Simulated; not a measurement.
# B6Cr2Th, r2SCAN: a self-consistent calculation at fixed positions

Program: an electronic-structure code (development build), plane waves with its own PAW datasets. The cell is strained, with displaced atoms. It was generated, and needn't be a real material.

## Input

Lengths are in Å, energies in eV and positions fractional. Keys for the starting density, mixing and convergence are left out.

```yaml
crystal:
  lattice:
    - [-1.605244, 3.301715, 4.15644]
    - [3.200301, 0.007589, -0.009826]
    - [1.621082, 3.409928, -4.235734]
  atoms:
    - { symbol: B, position: [0.519949, 0.291835, 0.923316] }
    - { symbol: B, position: [0.049378, 0.318173, 0.450774] }
    - { symbol: B, position: [0.456049, 0.685899, 0.076301] }
    - { symbol: B, position: [0.924253, 0.660948, 0.599725] }
    - { symbol: Cr, position: [0.338512, 0.808743, 0.629749] }
    - { symbol: Cr, position: [0.642792, 0.189256, 0.317079] }
    - { symbol: Th, position: [0.045331, 0.084117, 0.991099] }
    - { symbol: B, position: [0.667271, 0.532498, 0.629112] }
    - { symbol: B, position: [0.345257, 0.468783, 0.379107] }
kpoints:
  mp_grid: { grid: [4, 6, 4], shift: [0.5, 0.0, 0.0] }
magnetization:
  spin_polarized: false
scf:
  occupations: { method: fermi_dirac }
  lower_state_search: "off"
hamiltonian:
  pseudopotentials: { kind: paw }
  xc: r2scan
basis:
  ecutwfc: 500
```

## Result

- Free energy: -20951.0888 eV per cell, -2327.8988 eV per atom (its zero depends on the PAW datasets)
- Energy extrapolated to zero smearing: -20951.0307 eV per cell
- Valence electrons: 58
- k-points at the start of the run: 48
- Spin: not polarised

Electrons near each atom are the smooth valence density's integral over a sphere (radii in Å: B 1.15, Cr 1.40, Th 1.40). The spheres may overlap, only waves up to 11 Å⁻¹ are summed, and the values aren't ionic charges.

| Atom | Electrons |
|---|---|
| B 1 | 3.13 |
| B 2 | 3.17 |
| B 3 | 3.23 |
| B 4 | 3.54 |
| Cr 5 | 14.16 |
| Cr 6 | 14.08 |
| Th 7 | 8.78 |
| B 8 | 3.51 |
| B 9 | 3.38 |

Long-wave Fourier components of the smooth valence density, as the integral over the cell of the density times exp(-iG·r), in electrons:

| h k l | d, Å | Re | Im |
|---|---|---|---|
| 0 0 1 | 5.300 | -8.48 | -1.04 |
| 1 0 0 | 5.178 | -8.93 | -2.98 |
| 1 0 -1 | 4.190 | -3.66 | -2.31 |
| 1 0 1 | 3.355 | 17.1 | 3.48 |
| 1 -1 -1 | 2.996 | 12.7 | -1.00 |
| 0 1 0 | 2.984 | 4.96 | -1.95 |
| 0 1 1 | 2.894 | -12.7 | -4.86 |
| 1 -1 0 | 2.883 | -12.6 | -0.21 |
| 0 0 2 | 2.650 | -0.88 | -2.37 |
| 1 0 -2 | 2.601 | 15.9 | -5.46 |
| 2 0 0 | 2.589 | -1.01 | -1.46 |
| 2 0 -1 | 2.557 | 18.2 | -2.33 |
| 1 -1 -2 | 2.399 | 5.76 | 0.08 |
| 0 1 -1 | 2.381 | 12.4 | -2.31 |

This state isn't known to be the ground state. Spin polarisation was switched off, and a magnetic state may lie much lower.
